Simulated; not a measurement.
# Bi2O4Br2Sr2, a composed functional: a self-consistent calculation at fixed positions

Program: an electronic-structure code (development build), plane waves with its own PAW datasets. The cell matches entry 1533333 of the Crystallography Open Database, at 1.036 times its volume per atom.

## Input

Lengths are in Å, energies in eV and positions fractional. Keys for the starting density, mixing and convergence are left out.

```yaml
crystal:
  lattice:
    - [2.9176575, 6.48758415, 0.0]
    - [2.9176575, -6.48758415, 0.0]
    - [0.0, 0.0, -5.71228734]
  atoms:
    - { symbol: Bi, position: [0.0796, 0.9204, 0.75] }
    - { symbol: Bi, position: [0.9204, 0.0796, 0.25] }
    - { symbol: O, position: [0.247, 0.247, 0.0] }
    - { symbol: O, position: [0.753, 0.753, 0.5] }
    - { symbol: O, position: [0.753, 0.753, 0.0] }
    - { symbol: O, position: [0.247, 0.247, 0.5] }
    - { symbol: Br, position: [0.7456, 0.2544, 0.75] }
    - { symbol: Br, position: [0.2544, 0.7456, 0.25] }
    - { symbol: Sr, position: [0.3943, 0.6057, 0.75] }
    - { symbol: Sr, position: [0.6057, 0.3943, 0.25] }
kpoints:
  mp_grid: { grid: [4, 4, 3], shift: [0.5, 0.5, 0.0] }
magnetization:
  spin_polarized: false
scf:
  occupations: { method: fermi_dirac }
  lower_state_search: "off"
hamiltonian:
  pseudopotentials: { kind: paw }
  xc: { exchange: { rpw86: 0.24, rpbe: 0.76 }, correlation: pbe }
basis:
  ecutwfc: 420
```

## Result

- Free energy: -39856.9467 eV per cell, -3985.6947 eV per atom (its zero depends on the PAW datasets)
- Energy extrapolated to zero smearing: -39856.9467 eV per cell
- Valence electrons: 88
- k-points at the start of the run: 12
- Spin: not polarised

Electrons near each atom are the smooth valence density's integral over a sphere (radii in Å: Bi 1.40, O 0.95, Br 1.40, Sr 1.40). The spheres may overlap, only waves up to 11 Å⁻¹ are summed, and the values aren't ionic charges.

| Atom | Electrons |
|---|---|
| Bi 1 | 12.69 |
| Bi 2 | 12.69 |
| O 3 | 5.65 |
| O 4 | 5.65 |
| O 5 | 5.65 |
| O 6 | 5.65 |
| Br 7 | 6.10 |
| Br 8 | 6.10 |
| Sr 9 | 8.08 |
| Sr 10 | 8.08 |

Long-wave Fourier components of the smooth valence density, as the integral over the cell of the density times exp(-iG·r), in electrons:

| h k l | d, Å | Re | Im |
|---|---|---|---|
| 1 -1 0 | 6.488 | 28.9 | 0.00 |
| 0 1 0 | 5.322 | 8.96 | 0.00 |
| 1 0 0 | 5.322 | 8.96 | 0.00 |
| 1 -1 1 | 4.287 | 5.55 | 0.00 |
| 1 -1 -1 | 4.287 | -5.55 | 0.00 |
| 0 1 1 | 3.894 | -8.40 | 0.00 |
| 0 1 -1 | 3.894 | 8.40 | 0.00 |
| 1 0 1 | 3.894 | 8.40 | 0.00 |
| 1 0 -1 | 3.894 | -8.40 | 0.00 |
| 1 -2 0 | 3.475 | 6.47 | 0.00 |
| 2 -1 0 | 3.475 | 6.47 | 0.00 |
| 2 -2 0 | 3.244 | 9.42 | 0.00 |
| 1 -2 1 | 2.969 | 29.6 | 0.00 |
| 1 -2 -1 | 2.969 | -29.6 | 0.00 |

This state isn't known to be the ground state.
